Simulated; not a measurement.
# La2In2As2O2, a composed functional: a self-consistent calculation at fixed positions

Program: an electronic-structure code (development build), plane waves with its own PAW datasets. The cell is a known structure type with other elements put in, at an estimated volume. It was generated, and needn't be a real material.

## Input

Lengths are in Å, energies in eV and positions fractional. Keys for the starting density, mixing and convergence are left out.

```yaml
crystal:
  lattice:
    - [4.26656, 0.0, 0.0]
    - [0.0, 4.26656, 0.0]
    - [0.0, 0.0, 9.241765]
  atoms:
    - { symbol: La, position: [0.25, 0.25, 0.14154] }
    - { symbol: La, position: [0.75, 0.75, 0.85846] }
    - { symbol: In, position: [0.75, 0.25, 0.5] }
    - { symbol: In, position: [0.25, 0.75, 0.5] }
    - { symbol: As, position: [0.25, 0.25, 0.6512] }
    - { symbol: As, position: [0.75, 0.75, 0.3488] }
    - { symbol: O, position: [0.75, 0.25, 0.0] }
    - { symbol: O, position: [0.25, 0.75, 0.0] }
kpoints:
  mp_grid: { grid: [4, 4, 2], shift: [0.5, 0.5, 0.5] }
magnetization:
  spin_polarized: false
scf:
  occupations: { method: fermi_dirac }
  lower_state_search: "off"
hamiltonian:
  pseudopotentials: { kind: paw }
  xc: { exchange: r2scan, correlation: pbe }
basis:
  ecutwfc: 500
```

## Result

- Free energy: -34623.2863 eV per cell, -4327.9108 eV per atom (its zero depends on the PAW datasets)
- Energy extrapolated to zero smearing: -34623.2294 eV per cell
- Valence electrons: 90
- k-points at the start of the run: 3
- Spin: not polarised

Electrons near each atom are the smooth valence density's integral over a sphere (radii in Å: La 1.40, In 1.40, As 1.40, O 0.95). The spheres may overlap, only waves up to 11 Å⁻¹ are summed, and the values aren't ionic charges.

| Atom | Electrons |
|---|---|
| La 1 | 8.10 |
| La 2 | 8.10 |
| In 3 | 11.84 |
| In 4 | 11.84 |
| As 5 | 14.42 |
| As 6 | 14.42 |
| O 7 | 5.67 |
| O 8 | 5.67 |

Long-wave Fourier components of the smooth valence density, as its integral over the cell times exp(-iG·r), in electrons:

| h k l | d, Å | Re | Im |
|---|---|---|---|
| 0 0 1 | 9.242 | -16.9 | 0.00 |
| 0 0 2 | 4.621 | 20.2 | 0.00 |
| 0 1 1 | 3.874 | 10.3 | 0.00 |
| 0 1 -1 | 3.874 | -10.3 | 0.00 |
| 1 0 1 | 3.874 | 10.3 | 0.00 |
| 1 0 -1 | 3.874 | -10.3 | 0.00 |
| 0 1 2 | 3.135 | -28.0 | 0.00 |
| 0 1 -2 | 3.135 | 28.0 | 0.00 |
| 1 0 2 | 3.135 | -28.0 | 0.00 |
| 1 0 -2 | 3.135 | 28.0 | 0.00 |
| 0 0 3 | 3.081 | 6.25 | 0.00 |
| 1 1 0 | 3.017 | -3.91 | 0.00 |
| 1 -1 0 | 3.017 | 3.91 | 0.00 |
| 1 1 1 | 2.868 | 1.11 | 0.00 |

This state isn't known to be the ground state.
